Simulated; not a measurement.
# OAg, PBE: a self-consistent calculation at fixed positions

Program: an electronic-structure code (development build), plane waves with its own PAW datasets. The cell is a known structure type with other elements put in, then strained and with its atoms displaced. It was generated, and needn't be a real material.

## Input

Lengths are in Å, energies in eV and positions fractional. Keys for the starting density, mixing and convergence are left out.

```yaml
crystal:
  lattice:
    - [-0.140168, 2.388489, 2.419019]
    - [2.248225, 0.006817, 2.272034]
    - [2.258404, 2.251683, -0.003362]
  atoms:
    - { symbol: O, position: [0.510958, 0.440406, 0.665544] }
    - { symbol: Ag, position: [0.954118, 0.022524, 0.986469] }
kpoints:
  mp_grid: { grid: [6, 7, 7], shift: [0.5, 0.0, 0.5] }
magnetization:
  spin_polarized: false
scf:
  occupations: { method: fermi_dirac }
  lower_state_search: "off"
hamiltonian:
  pseudopotentials: { kind: paw }
  xc: pbe
basis:
  ecutwfc: 420
```

## Result

- Free energy: -8154.3413 eV per cell, -4077.1707 eV per atom (its zero depends on the PAW datasets)
- Energy extrapolated to zero smearing: -8154.3079 eV per cell
- Valence electrons: 25
- k-points at the start of the run: 147
- Spin: not polarised

Electrons near each atom are the smooth valence density's integral over a sphere (radii in Å: O 0.95, Ag 1.40). The spheres may overlap, only waves up to 11 Å⁻¹ are summed, and the values aren't ionic charges.

| Atom | Electrons |
|---|---|
| O 1 | 5.64 |
| Ag 2 | 18.39 |

Long-wave Fourier components of the smooth valence density, as its integral over the cell times exp(-iG·r), in electrons:

| h k l | d, Å | Re | Im |
|---|---|---|---|
| 1 0 0 | 2.852 | 7.33 | 3.75 |
| 0 0 1 | 2.638 | 9.27 | 4.43 |
| 1 1 1 | 2.633 | 8.04 | 5.30 |
| 0 1 0 | 2.624 | 7.46 | -3.08 |
| 1 1 0 | 2.341 | 13.4 | 2.55 |
| 0 1 1 | 2.317 | 12.8 | -2.75 |
| 1 0 1 | 2.311 | 11.0 | 0.50 |
| 1 0 -1 | 1.700 | 7.62 | 3.18 |
| 2 1 1 | 1.695 | 7.26 | 1.59 |
| 1 -1 0 | 1.682 | 7.94 | 1.71 |
| 1 2 1 | 1.598 | 7.60 | -0.19 |
| 0 1 -1 | 1.598 | 5.97 | 0.68 |
| 1 1 2 | 1.595 | 5.08 | -0.15 |
| 2 1 0 | 1.465 | 2.70 | 1.64 |

This state isn't known to be the ground state.
